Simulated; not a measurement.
# Y2Ru4Si4Ag2Mg2Sb2, PBE: a self-consistent calculation at fixed positions

Program: an electronic-structure code (development build), plane waves with its own PAW datasets. The cell is a stack of two films. It was generated, and needn't be a real material.

## Input

Lengths are in Å, energies in eV and positions fractional. Keys for the starting density, mixing and convergence are left out.

```yaml
crystal:
  lattice:
    - [4.524668, 0.006561, 0.046756]
    - [2.25547, -4.673326, 0.01656]
    - [0.166525, 0.023209, 16.148348]
  atoms:
    - { symbol: "Y", position: [0.964783, 0.826135, 0.076989] }
    - { symbol: "Y", position: [0.104502, 0.539395, 0.32957] }
    - { symbol: Ru, position: [0.672418, 0.40614, 0.017083] }
    - { symbol: Ru, position: [0.787065, 0.122809, 0.277838] }
    - { symbol: Ru, position: [0.207975, 0.244281, 0.137514] }
    - { symbol: Ru, position: [0.403054, 0.9226, 0.39418] }
    - { symbol: Si, position: [0.626333, 0.45596, 0.169805] }
    - { symbol: Si, position: [0.775377, 0.14616, 0.426286] }
    - { symbol: Si, position: [0.37912, 0.906042, 0.238199] }
    - { symbol: Si, position: [0.586691, 0.547609, 0.477085] }
    - { symbol: Ag, position: [0.899657, 0.318945, 0.637634] }
    - { symbol: Ag, position: [0.228087, 0.665268, 0.863414] }
    - { symbol: Mg, position: [0.211393, 0.658668, 0.686063] }
    - { symbol: Mg, position: [0.548179, 0.005956, 0.922823] }
    - { symbol: Sb, position: [0.559948, 0.008095, 0.570484] }
    - { symbol: Sb, position: [0.887625, 0.366416, 0.807272] }
kpoints:
  mp_grid: { grid: [5, 4, 2], shift: [0.5, 0.5, 0.0] }
magnetization:
  spin_polarized: false
scf:
  occupations: { method: fermi_dirac }
  lower_state_search: "off"
hamiltonian:
  pseudopotentials: { kind: paw }
  xc: pbe
basis:
  ecutwfc: 420
```

## Result

- Free energy: -65754.9778 eV per cell, -4109.6861 eV per atom (its zero depends on the PAW datasets)
- Energy extrapolated to zero smearing: -65754.8497 eV per cell
- Valence electrons: 190
- k-points at the start of the run: 20
- Spin: not polarised

Electrons near each atom are the smooth valence density's integral over a sphere (radii in Å: Y 1.40, Ru 1.40, Si 1.40, Ag 1.40, Mg 1.40, Sb 1.40). The spheres may overlap, only waves up to 11 Å⁻¹ are summed, and the values aren't ionic charges.

| Atom | Electrons |
|---|---|
| Y 1 | 8.86 |
| Y 2 | 8.88 |
| Ru 3 | 14.94 |
| Ru 4 | 15.34 |
| Ru 5 | 15.23 |
| Ru 6 | 15.37 |
| Si 7 | 3.77 |
| Si 8 | 3.85 |
| Si 9 | 3.78 |
| Si 10 | 3.77 |
| Ag 11 | 18.08 |
| Ag 12 | 18.05 |
| Mg 13 | 8.75 |
| Mg 14 | 8.81 |
| Sb 15 | 13.06 |
| Sb 16 | 13.05 |

Long-wave Fourier components of the smooth valence density, as its integral over the cell times exp(-iG·r), in electrons:

| h k l | d, Å | Re | Im |
|---|---|---|---|
| 0 0 1 | 16.146 | 6.83 | -0.53 |
| 0 0 2 | 8.073 | -6.04 | 1.61 |
| 0 0 3 | 5.382 | 12.1 | 8.39 |
| 0 1 0 | 4.677 | -1.78 | -18.2 |
| 0 1 -1 | 4.495 | -11.0 | 24.0 |
| 0 1 1 | 4.489 | -27.0 | -24.1 |
| 1 0 0 | 4.077 | 5.18 | 3.91 |
| 1 1 0 | 4.068 | 8.14 | -8.16 |
| 0 1 -2 | 4.052 | 38.1 | 3.61 |
| 0 1 2 | 4.042 | -17.4 | 10.7 |
| 0 0 4 | 4.036 | -37.6 | -16.7 |
| 1 0 1 | 3.972 | 5.34 | 4.83 |
| 1 1 1 | 3.961 | 20.4 | 20.3 |
| 1 0 -1 | 3.935 | 5.91 | -12.5 |

This state isn't known to be the ground state.
